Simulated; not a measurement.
# Ca2Ti2Si2O10, r2SCAN: a self-consistent calculation at fixed positions

Program: an electronic-structure code (development build), plane waves with its own PAW datasets. The cell matches entry 9000511 of the Crystallography Open Database, at 1.005 times its volume per atom.

## Input

Lengths are in Å, energies in eV and positions fractional. Keys for the starting density, mixing and convergence are left out.

```yaml
crystal:
  lattice:
    - [-7.0707572, 0.0, 0.0]
    - [-1.32140033, -4.37515621, 3.01023967]
    - [-1.32140033, 4.37515621, 3.01023967]
  atoms:
    - { symbol: Ca, position: [0.75, 0.8313, 0.6687] }
    - { symbol: Ca, position: [0.25, 0.1687, 0.3313] }
    - { symbol: Ti, position: [0.5, 0.5, 0.0] }
    - { symbol: Ti, position: [0.0, 0.5, 0.0] }
    - { symbol: Si, position: [0.25, 0.8169, 0.6831] }
    - { symbol: Si, position: [0.75, 0.1831, 0.3169] }
    - { symbol: O, position: [0.25, 0.4303, 0.0697] }
    - { symbol: O, position: [0.75, 0.5697, 0.9303] }
    - { symbol: O, position: [0.0896, 0.1182, 0.7502] }
    - { symbol: O, position: [0.4104, 0.7498, 0.3818] }
    - { symbol: O, position: [0.9104, 0.8818, 0.2498] }
    - { symbol: O, position: [0.5896, 0.2502, 0.6182] }
    - { symbol: O, position: [0.618, 0.1867, 0.1067] }
    - { symbol: O, position: [0.882, 0.3933, 0.3133] }
    - { symbol: O, position: [0.382, 0.8133, 0.8933] }
    - { symbol: O, position: [0.118, 0.6067, 0.6867] }
kpoints:
  mp_grid: { grid: [3, 4, 4], shift: [0.5, 0.0, 0.0] }
magnetization:
  spin_polarized: false
scf:
  occupations: { method: fermi_dirac }
hamiltonian:
  pseudopotentials: { kind: paw }
  xc: r2scan
basis:
  ecutwfc: 500
```

## Result

- Free energy: -15643.2251 eV per cell, -977.7016 eV per atom (its zero depends on the PAW datasets)
- Energy extrapolated to zero smearing: -15643.2251 eV per cell
- Valence electrons: 112
- k-points at the start of the run: 17
- Spin: not polarised

Electrons near each atom are the smooth valence density's integral over a sphere (radii in Å: Ca 1.40, Ti 1.40, Si 1.40, O 0.95). The spheres may overlap, only waves up to 11 Å⁻¹ are summed, and the values aren't ionic charges.

| Atom | Electrons |
|---|---|
| Ca 1 | 8.49 |
| Ca 2 | 8.49 |
| Ti 3 | 11.90 |
| Ti 4 | 11.90 |
| Si 5 | 6.96 |
| Si 6 | 6.96 |
| O 7 | 5.81 |
| O 8 | 5.81 |
| O 9 | 5.87 |
| O 10 | 5.87 |
| O 11 | 5.87 |
| O 12 | 5.87 |
| O 13 | 5.88 |
| O 14 | 5.88 |
| O 15 | 5.88 |
| O 16 | 5.88 |

Long-wave Fourier components of the smooth valence density, as its integral over the cell times exp(-iG·r), in electrons:

| h k l | d, Å | Re | Im |
|---|---|---|---|
| 0 0 1 | 4.960 | 15.8 | 0.00 |
| 0 1 0 | 4.960 | -15.8 | 0.00 |
| 1 0 1 | 4.774 | -3.18 | 0.00 |
| 1 1 0 | 4.774 | -3.18 | 0.00 |
| 0 1 -1 | 4.375 | -10.4 | 0.00 |
| 1 1 -1 | 3.625 | -0.26 | 0.00 |
| 1 -1 1 | 3.625 | 0.26 | 0.00 |
| 1 0 -1 | 3.427 | -1.57 | 0.00 |
| 1 -1 0 | 3.427 | -1.57 | 0.00 |
| 2 0 1 | 3.247 | 27.7 | 0.00 |
| 2 1 0 | 3.247 | -27.7 | 0.00 |
| 2 0 0 | 3.237 | 1.06 | 0.00 |
| 0 1 1 | 3.010 | -28.9 | 0.00 |
| 2 1 1 | 2.848 | 7.10 | 0.00 |

This state isn't known to be the ground state.
